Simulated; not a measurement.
# Ca2O10RbTa3, PBE: a self-consistent calculation at fixed positions

Program: an electronic-structure code (development build), plane waves with its own PAW datasets. The cell is strained, with displaced atoms. It was generated, and needn't be a real material.

## Input

Lengths are in Å, energies in eV and positions fractional. Keys for the starting density, mixing and convergence are left out.

```yaml
crystal:
  lattice:
    - [3.971655, 0.017595, 0.068775]
    - [0.017595, 3.90079, -0.252007]
    - [0.26823, -0.982861, 15.408974]
  atoms:
    - { symbol: Ca, position: [0.498545, 0.504904, 0.146838] }
    - { symbol: Ca, position: [0.476614, 0.506084, 0.849561] }
    - { symbol: O, position: [0.017247, 0.018259, 0.403061] }
    - { symbol: O, position: [0.985453, 0.018643, 0.58767] }
    - { symbol: O, position: [0.992057, 0.509562, 0.267703] }
    - { symbol: O, position: [0.496929, 0.007932, 0.261794] }
    - { symbol: O, position: [0.005523, 0.503849, 0.733631] }
    - { symbol: O, position: [0.510943, 0.988129, 0.731412] }
    - { symbol: O, position: [0.992822, 0.510652, 1.5e-05] }
    - { symbol: O, position: [0.509675, 0.010344, 0.995724] }
    - { symbol: O, position: [0.003794, 0.987349, 0.118331] }
    - { symbol: O, position: [0.995518, 0.987811, 0.875098] }
    - { symbol: Rb, position: [0.527503, 0.479007, 0.505366] }
    - { symbol: Ta, position: [0.978209, 0.992148, 0.001357] }
    - { symbol: Ta, position: [0.99744, 0.016462, 0.278876] }
    - { symbol: Ta, position: [0.996493, 0.999217, 0.7164] }
kpoints:
  mp_grid: { grid: [5, 5, 2], shift: [0.0, 0.0, 0.0] }
magnetization:
  spin_polarized: false
scf:
  occupations: { method: fermi_dirac }
  lower_state_search: "off"
hamiltonian:
  pseudopotentials: { kind: paw }
  xc: pbe
basis:
  ecutwfc: 420
```

## Result

- Free energy: -42390.2846 eV per cell, -2649.3928 eV per atom (its zero depends on the PAW datasets)
- Energy extrapolated to zero smearing: -42390.2844 eV per cell
- Valence electrons: 128
- k-points at the start of the run: 26
- Spin: not polarised

Electrons near each atom are the smooth valence density's integral over a sphere (radii in Å: Ca 1.40, O 0.95, Rb 1.40, Ta 1.40). The spheres may overlap, only waves up to 11 Å⁻¹ are summed, and the values aren't ionic charges.

| Atom | Electrons |
|---|---|
| Ca 1 | 8.33 |
| Ca 2 | 8.32 |
| O 3 | 5.58 |
| O 4 | 5.54 |
| O 5 | 5.80 |
| O 6 | 5.78 |
| O 7 | 5.80 |
| O 8 | 5.78 |
| O 9 | 5.84 |
| O 10 | 5.81 |
| O 11 | 5.80 |
| O 12 | 5.71 |
| Rb 13 | 7.45 |
| Ta 14 | 12.53 |
| Ta 15 | 11.82 |
| Ta 16 | 11.69 |

Long-wave Fourier components of the smooth valence density, as its integral over the cell times exp(-iG·r), in electrons:

| h k l | d, Å | Re | Im |
|---|---|---|---|
| 0 0 1 | 15.306 | 18.5 | 0.28 |
| 0 0 2 | 7.653 | -12.9 | -1.19 |
| 0 0 3 | 5.102 | 11.6 | 0.78 |
| 1 0 0 | 3.970 | 26.7 | 2.19 |
| 0 1 -1 | 3.878 | 2.79 | 3.41 |
| 0 1 0 | 3.877 | 26.2 | -0.47 |
| 1 0 1 | 3.876 | 1.04 | -0.42 |
| 0 0 4 | 3.827 | 25.6 | -1.32 |
| 1 0 -1 | 3.810 | 1.23 | 0.60 |
| 0 1 -2 | 3.652 | -3.76 | -0.53 |
| 0 1 1 | 3.648 | 0.00 | 2.64 |
| 1 0 2 | 3.576 | -1.72 | 2.63 |
| 1 0 -2 | 3.474 | -4.73 | 1.72 |
| 0 1 -3 | 3.297 | 24.6 | -0.72 |

This state isn't known to be the ground state.
